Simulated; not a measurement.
# NC3H5, r2SCAN: a self-consistent calculation at fixed positions

Program: an electronic-structure code (development build), plane waves with its own PAW datasets. The system is an isolated atom, molecule or cluster in a periodic box.

## Input

Lengths are in Å, energies in eV and positions fractional. Keys for the starting density, mixing and convergence are left out.

```yaml
crystal:
  lattice:
    - [15.501707, 0.0, 0.0]
    - [0.0, 13.9466, 0.0]
    - [0.0, 0.0, 13.765096]
  atoms:
    - { symbol: "N", position: [0.355886787, 0.486144339, 0.477763603] }
    - { symbol: C, position: [0.423666606, 0.502953663, 0.498270555] }
    - { symbol: C, position: [0.515673628, 0.5301517, 0.519701994] }
    - { symbol: C, position: [0.581813754, 0.456949899, 0.480886302] }
    - { symbol: H, position: [0.5325791, 0.538935004, 0.599214385] }
    - { symbol: H, position: [0.532253188, 0.604430292, 0.486690514] }
    - { symbol: H, position: [0.644113213, 0.481042574, 0.498103981] }
    - { symbol: H, position: [0.562544733, 0.395569708, 0.506222304] }
    - { symbol: H, position: [0.577912238, 0.463541671, 0.400785615] }
kpoints:
  mp_grid: { grid: [1, 1, 1], shift: [0.0, 0.0, 0.0] }
magnetization:
  spin_polarized: false
scf:
  occupations: { method: fermi_dirac }
  lower_state_search: "off"
hamiltonian:
  pseudopotentials: { kind: paw }
  xc: r2scan
basis:
  ecutwfc: 500
```

## Result

- Free energy: -1218.9042 eV per cell, -135.4338 eV per atom (its zero depends on the PAW datasets)
- Energy extrapolated to zero smearing: -1218.9042 eV per cell
- Valence electrons: 22
- k-points at the start of the run: 1
- Spin: not polarised

Electrons near each atom are the smooth valence density's integral over a sphere (radii in Å: N 1.02, C 1.06, H 0.66). The spheres may overlap, only waves up to 11 Å⁻¹ are summed, and the values aren't ionic charges.

| Atom | Electrons |
|---|---|
| N 1 | 5.38 |
| C 2 | 5.02 |
| C 3 | 4.52 |
| C 4 | 4.78 |
| H 5 | 0.83 |
| H 6 | 0.80 |
| H 7 | 0.93 |
| H 8 | 1.05 |
| H 9 | 0.86 |

Long-wave Fourier components of the smooth valence density, as its integral over the cell times exp(-iG·r), in electrons:

| h k l | d, Å | Re | Im |
|---|---|---|---|
| 1 0 0 | 15.502 | -18.0 | -1.62 |
| 0 1 0 | 13.947 | -20.8 | -0.83 |
| 0 0 1 | 13.765 | -21.0 | -0.84 |
| 1 1 0 | 10.368 | 17.4 | 2.18 |
| 1 -1 0 | 10.368 | 16.6 | 1.35 |
| 1 0 1 | 10.293 | 16.9 | 2.08 |
| 1 0 -1 | 10.293 | 17.4 | 1.24 |
| 0 1 1 | 9.797 | 19.4 | 1.61 |
| 0 1 -1 | 9.797 | 20.3 | 0.01 |
| 1 1 1 | 8.282 | -15.9 | -2.69 |
| 1 1 -1 | 8.282 | -17.2 | -1.73 |
| 1 -1 1 | 8.282 | -16.0 | -1.70 |
| 1 -1 -1 | 8.282 | -15.7 | -1.08 |
| 2 0 0 | 7.751 | 8.87 | 0.79 |

This state isn't known to be the ground state.
